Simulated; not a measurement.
# Re4F8, LDA: a self-consistent calculation at fixed positions

Program: an electronic-structure code (development build), plane waves with its own PAW datasets. The cell is a known structure type with other elements put in, at an estimated volume. It was generated, and needn't be a real material.

## Input

Lengths are in Å, energies in eV and positions fractional. Keys for the starting density, mixing and convergence are left out.

```yaml
crystal:
  lattice:
    - [4.76698564, 0.0, 3.36080412]
    - [0.0, 4.76698564, 0.0]
    - [4.76698564, 0.0, -3.36080412]
  atoms:
    - { symbol: Re, position: [0.0, 0.0, 0.0] }
    - { symbol: Re, position: [0.5, 0.0, 0.5] }
    - { symbol: Re, position: [0.0, 0.5, 0.5] }
    - { symbol: Re, position: [0.5, 0.5, 0.0] }
    - { symbol: F, position: [0.1505, 0.301, 0.1505] }
    - { symbol: F, position: [0.6505, 0.301, 0.6505] }
    - { symbol: F, position: [0.3495, 0.801, 0.8495] }
    - { symbol: F, position: [0.8495, 0.801, 0.3495] }
    - { symbol: F, position: [0.3495, 0.699, 0.3495] }
    - { symbol: F, position: [0.8495, 0.699, 0.8495] }
    - { symbol: F, position: [0.1505, 0.199, 0.6505] }
    - { symbol: F, position: [0.6505, 0.199, 0.1505] }
kpoints:
  mp_grid: { grid: [4, 4, 4], shift: [0.0, 0.5, 0.0] }
magnetization:
  spin_polarized: true
  magnetic_field: -3.53
scf:
  occupations: { method: fermi_dirac, width: 0.0587 }
hamiltonian:
  pseudopotentials: { kind: paw }
  xc: lda
basis:
  ecutwfc: 420
```

## Result

- Free energy: -48761.3209 eV per cell, -4063.4434 eV per atom (its zero depends on the PAW datasets)
- Energy extrapolated to zero smearing: -48761.2533 eV per cell
- Valence electrons: 116
- k-points at the start of the run: 14
- Spin: collinear
- Total spin moment of the cell: about -3.6 μB

Electrons near each atom are the smooth valence density's integral over a sphere (radii in Å: Re 1.40, F 0.96). The spheres may overlap, only waves up to 11 Å⁻¹ are summed, and the values aren't ionic charges. The spin moments are the program's own, from other spheres that don't overlap.

| Atom | Electrons | Spin moment, μB |
|---|---|---|
| Re 1 | 13.72 | -0.45 |
| Re 2 | 13.72 | -0.45 |
| Re 3 | 13.72 | -0.45 |
| Re 4 | 13.72 | -0.45 |
| F 5 | 6.74 | -0.04 |
| F 6 | 6.74 | -0.04 |
| F 7 | 6.74 | -0.04 |
| F 8 | 6.74 | -0.04 |
| F 9 | 6.74 | -0.04 |
| F 10 | 6.74 | -0.04 |
| F 11 | 6.74 | -0.04 |
| F 12 | 6.74 | -0.04 |

Long-wave Fourier components of the smooth valence density, as its integral over the cell times exp(-iG·r), in electrons:

| h k l | d, Å | Re | Im |
|---|---|---|---|
| 1 1 1 | 3.371 | 41.0 | 0.00 |
| 1 -1 1 | 3.371 | 41.0 | 0.00 |
| 0 0 2 | 2.747 | 17.2 | 0.00 |
| 1 1 -1 | 2.747 | 17.2 | 0.00 |
| 1 -1 -1 | 2.747 | 17.2 | 0.00 |
| 2 0 0 | 2.747 | 17.2 | 0.00 |
| 0 2 0 | 2.384 | -4.72 | 0.00 |
| 2 0 2 | 2.384 | -4.72 | 0.00 |
| 0 1 2 | 2.380 | -32.9 | 0.00 |
| 0 1 -2 | 2.380 | 32.9 | 0.00 |
| 2 1 0 | 2.380 | -32.9 | 0.00 |
| 2 -1 0 | 2.380 | 32.9 | 0.00 |
| 1 2 1 | 2.132 | 19.0 | 0.00 |
| 1 -2 1 | 2.132 | -19.0 | 0.00 |

This state isn't known to be the ground state.
